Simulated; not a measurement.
# Zr4Se8, LDA: a self-consistent calculation at fixed positions

Program: an electronic-structure code (development build), plane waves with its own PAW datasets. The cell is a known structure type with other elements put in, at an estimated volume. It was generated, and needn't be a real material.

## Input

Lengths are in Å, energies in eV and positions fractional. Keys for the starting density, mixing and convergence are left out.

```yaml
crystal:
  lattice:
    - [1.733498, 3.002503, 0.0]
    - [-1.733498, 3.002503, 0.0]
    - [0.0, 0.0, 25.762323]
  atoms:
    - { symbol: Zr, position: [0.3333, 0.3334, 0.628] }
    - { symbol: Zr, position: [0.6666, 0.6667, 0.128] }
    - { symbol: Zr, position: [0.3333, 0.3334, 0.881] }
    - { symbol: Zr, position: [0.6666, 0.6667, 0.381] }
    - { symbol: Se, position: [0.0, 0.0, 0.178] }
    - { symbol: Se, position: [0.0, 0.0, 0.678] }
    - { symbol: Se, position: [0.3333, 0.3334, 0.307] }
    - { symbol: Se, position: [0.6666, 0.6667, 0.807] }
    - { symbol: Se, position: [0.3333, 0.3334, 0.442] }
    - { symbol: Se, position: [0.6666, 0.6667, 0.942] }
    - { symbol: Se, position: [0.0, 0.0, 0.05] }
    - { symbol: Se, position: [0.0, 0.0, 0.55] }
kpoints:
  mp_grid: { grid: [6, 6, 1], shift: [0.0, 0.0, 0.0] }
magnetization:
  spin_polarized: false
scf:
  occupations: { method: fermi_dirac, width: 0.037 }
  lower_state_search: "off"
hamiltonian:
  pseudopotentials: { kind: paw }
  xc: lda
basis:
  ecutwfc: 420
```

## Result

- Free energy: -59387.0190 eV per cell, -4948.9182 eV per atom (its zero depends on the PAW datasets)
- Energy extrapolated to zero smearing: -59387.0071 eV per cell
- Valence electrons: 176
- k-points at the start of the run: 13
- Spin: not polarised

Electrons near each atom are the smooth valence density's integral over a sphere (radii in Å: Zr 1.40, Se 1.40). The spheres may overlap, only waves up to 11 Å⁻¹ are summed, and the values aren't ionic charges.

| Atom | Electrons |
|---|---|
| Zr 1 | 10.52 |
| Zr 2 | 10.52 |
| Zr 3 | 10.25 |
| Zr 4 | 10.25 |
| Se 5 | 15.51 |
| Se 6 | 15.51 |
| Se 7 | 14.98 |
| Se 8 | 14.98 |
| Se 9 | 15.24 |
| Se 10 | 15.24 |
| Se 11 | 14.90 |
| Se 12 | 14.90 |

Long-wave Fourier components of the smooth valence density, as its integral over the cell times exp(-iG·r), in electrons:

| h k l | d, Å | Re | Im |
|---|---|---|---|
| 0 0 2 | 12.881 | 6.58 | -1.63 |
| 0 0 4 | 6.441 | -30.2 | 4.92 |
| 0 0 6 | 4.294 | 13.0 | 7.99 |
| 0 0 8 | 3.220 | -58.1 | -30.8 |
| 0 1 0 | 3.002 | 9.89 | 0.01 |
| 1 0 0 | 3.002 | 9.89 | -0.01 |
| 1 1 0 | 3.002 | 9.90 | 0.00 |
| 1 0 1 | 2.982 | -10.0 | 23.9 |
| 1 0 -1 | 2.982 | 10.0 | 23.9 |
| 0 1 1 | 2.982 | -10.0 | 23.9 |
| 0 1 -1 | 2.982 | 10.0 | 23.9 |
| 1 1 1 | 2.982 | 10.0 | -23.9 |
| 1 1 -1 | 2.982 | -10.0 | -23.9 |
| 0 1 2 | 2.924 | 3.94 | -43.8 |

This state isn't known to be the ground state.
